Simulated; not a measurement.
# Sn2Rb4Au7, PBE: a self-consistent calculation at fixed positions

Program: an electronic-structure code (development build), plane waves with its own PAW datasets. The cell is strained, with displaced atoms. It was generated, and needn't be a real material.

## Input

Lengths are in Å, energies in eV and positions fractional. Keys for the starting density, mixing and convergence are left out.

```yaml
crystal:
  lattice:
    - [6.868623, 0.012029, -0.005135]
    - [-3.423894, 5.916789, 0.007358]
    - [-3.43816, 1.97614, 9.795533]
  atoms:
    - { symbol: Sn, position: [0.431001, 0.545105, 0.337921] }
    - { symbol: Sn, position: [0.562605, 0.467597, 0.646228] }
    - { symbol: Rb, position: [0.807608, 0.171576, 0.431112] }
    - { symbol: Rb, position: [0.173277, 0.781054, 0.567383] }
    - { symbol: Au, position: [0.000999, 0.993578, 0.00566] }
    - { symbol: Au, position: [0.777915, 0.18985, 0.789961] }
    - { symbol: Au, position: [0.769274, 0.802889, 0.796127] }
    - { symbol: Au, position: [0.157932, 0.20087, 0.759418] }
    - { symbol: Au, position: [0.213535, 0.795564, 0.236508] }
    - { symbol: Au, position: [0.813584, 0.760093, 0.206217] }
    - { symbol: Au, position: [0.209322, 0.214222, 0.200853] }
    - { symbol: Rb, position: [0.680161, 0.270622, 0.059631] }
    - { symbol: Rb, position: [0.319352, 0.695064, 0.938578] }
kpoints:
  mp_grid: { grid: [3, 3, 2], shift: [0.0, 0.0, 0.0] }
magnetization:
  spin_polarized: false
scf:
  occupations: { method: fermi_dirac }
  lower_state_search: "off"
hamiltonian:
  pseudopotentials: { kind: paw }
  xc: pbe
basis:
  ecutwfc: 420
```

## Result

- Free energy: -117166.3656 eV per cell, -9012.7974 eV per atom (its zero depends on the PAW datasets)
- Energy extrapolated to zero smearing: -117166.3080 eV per cell
- Valence electrons: 197
- k-points at the start of the run: 10
- Spin: not polarised

Electrons near each atom are the smooth valence density's integral over a sphere (radii in Å: Sn 1.40, Rb 1.40, Au 1.40). The spheres may overlap, only waves up to 11 Å⁻¹ are summed, and the values aren't ionic charges.

| Atom | Electrons |
|---|---|
| Sn 1 | 12.33 |
| Sn 2 | 12.22 |
| Rb 3 | 7.45 |
| Rb 4 | 7.45 |
| Au 5 | 18.11 |
| Au 6 | 17.94 |
| Au 7 | 17.96 |
| Au 8 | 17.84 |
| Au 9 | 17.97 |
| Au 10 | 17.96 |
| Au 11 | 17.93 |
| Rb 12 | 7.46 |
| Rb 13 | 7.46 |

Long-wave Fourier components of the smooth valence density, as its integral over the cell times exp(-iG·r), in electrons:

| h k l | d, Å | Re | Im |
|---|---|---|---|
| 0 0 1 | 9.791 | 26.2 | -1.12 |
| 1 0 0 | 5.832 | 23.0 | 1.77 |
| 1 -1 -1 | 5.818 | 31.5 | -0.08 |
| 0 1 0 | 5.804 | 20.8 | 2.66 |
| 1 0 -1 | 5.516 | 55.0 | 5.33 |
| 1 -1 0 | 5.497 | 49.8 | 5.79 |
| 0 1 1 | 5.496 | 53.2 | 5.38 |
| 0 0 2 | 4.896 | -59.1 | -3.67 |
| 1 0 1 | 4.622 | -8.38 | 4.92 |
| 1 -1 -2 | 4.620 | 2.68 | 8.39 |
| 0 1 -1 | 4.606 | 0.61 | -5.04 |
| 1 0 -2 | 4.182 | 8.14 | 5.74 |
| 0 1 2 | 4.174 | -0.28 | 2.45 |
| 1 -1 1 | 4.170 | -1.20 | 1.54 |

This state isn't known to be the ground state.
